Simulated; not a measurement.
# Pt4Bi4, PBEsol: a self-consistent calculation at fixed positions

Program: an electronic-structure code (development build), plane waves with its own PAW datasets. The cell is strained, with displaced atoms. It was generated, and needn't be a real material.

## Input

Lengths are in Å, energies in eV and positions fractional. Keys for the starting density, mixing and convergence are left out.

```yaml
crystal:
  lattice:
    - [4.200002, 0.035514, -5.339413]
    - [-2.090236, 3.695889, -0.016498]
    - [4.211576, -0.006281, 5.34851]
  atoms:
    - { symbol: Pt, position: [0.997515, 0.978096, 0.98184] }
    - { symbol: Pt, position: [0.546786, 0.05385, 0.544318] }
    - { symbol: Pt, position: [0.283408, 0.026352, 0.785061] }
    - { symbol: Pt, position: [0.783974, 0.078068, 0.289216] }
    - { symbol: Bi, position: [0.021942, 0.66651, 0.306577] }
    - { symbol: Bi, position: [0.524014, 0.72335, 0.811343] }
    - { symbol: Bi, position: [0.474941, 0.340459, 0.22086] }
    - { symbol: Bi, position: [0.956917, 0.259058, 0.688244] }
kpoints:
  mp_grid: { grid: [3, 5, 3], shift: [0.0, 0.0, 0.5] }
magnetization:
  spin_polarized: false
scf:
  occupations: { method: fermi_dirac }
  lower_state_search: "off"
hamiltonian:
  pseudopotentials: { kind: paw }
  xc: pbesol
basis:
  ecutwfc: 420
```

## Result

- Free energy: -98502.1914 eV per cell, -12312.7739 eV per atom (its zero depends on the PAW datasets)
- Energy extrapolated to zero smearing: -98502.1430 eV per cell
- Valence electrons: 132
- k-points at the start of the run: 23
- Spin: not polarised

Electrons near each atom are the smooth valence density's integral over a sphere (radii in Å: Pt 1.40, Bi 1.40). The spheres may overlap, only waves up to 11 Å⁻¹ are summed, and the values aren't ionic charges.

| Atom | Electrons |
|---|---|
| Pt 1 | 17.12 |
| Pt 2 | 17.28 |
| Pt 3 | 17.44 |
| Pt 4 | 17.47 |
| Bi 5 | 13.02 |
| Bi 6 | 13.15 |
| Bi 7 | 12.98 |
| Bi 8 | 13.22 |

Long-wave Fourier components of the smooth valence density, as its integral over the cell times exp(-iG·r), in electrons:

| h k l | d, Å | Re | Im |
|---|---|---|---|
| 1 0 0 | 6.054 | 0.46 | 6.34 |
| 0 0 1 | 6.043 | -1.98 | 5.37 |
| 1 0 -1 | 5.344 | -7.02 | -2.90 |
| 0 1 -1 | 3.956 | 4.40 | -4.27 |
| 1 -1 0 | 3.935 | -3.93 | 0.87 |
| 0 1 0 | 3.703 | 36.6 | -10.5 |
| 1 0 1 | 3.668 | 28.0 | -16.3 |
| 1 -1 1 | 3.646 | 24.9 | -5.50 |
| 2 0 -1 | 3.207 | 0.94 | 2.58 |
| 1 0 -2 | 3.202 | 1.34 | -2.65 |
| 1 1 -1 | 3.055 | -27.3 | 0.57 |
| 1 -1 -1 | 3.033 | 31.1 | -4.74 |
| 2 0 0 | 3.027 | 29.7 | 5.26 |
| 0 0 2 | 3.022 | -24.3 | 8.94 |

This state isn't known to be the ground state.
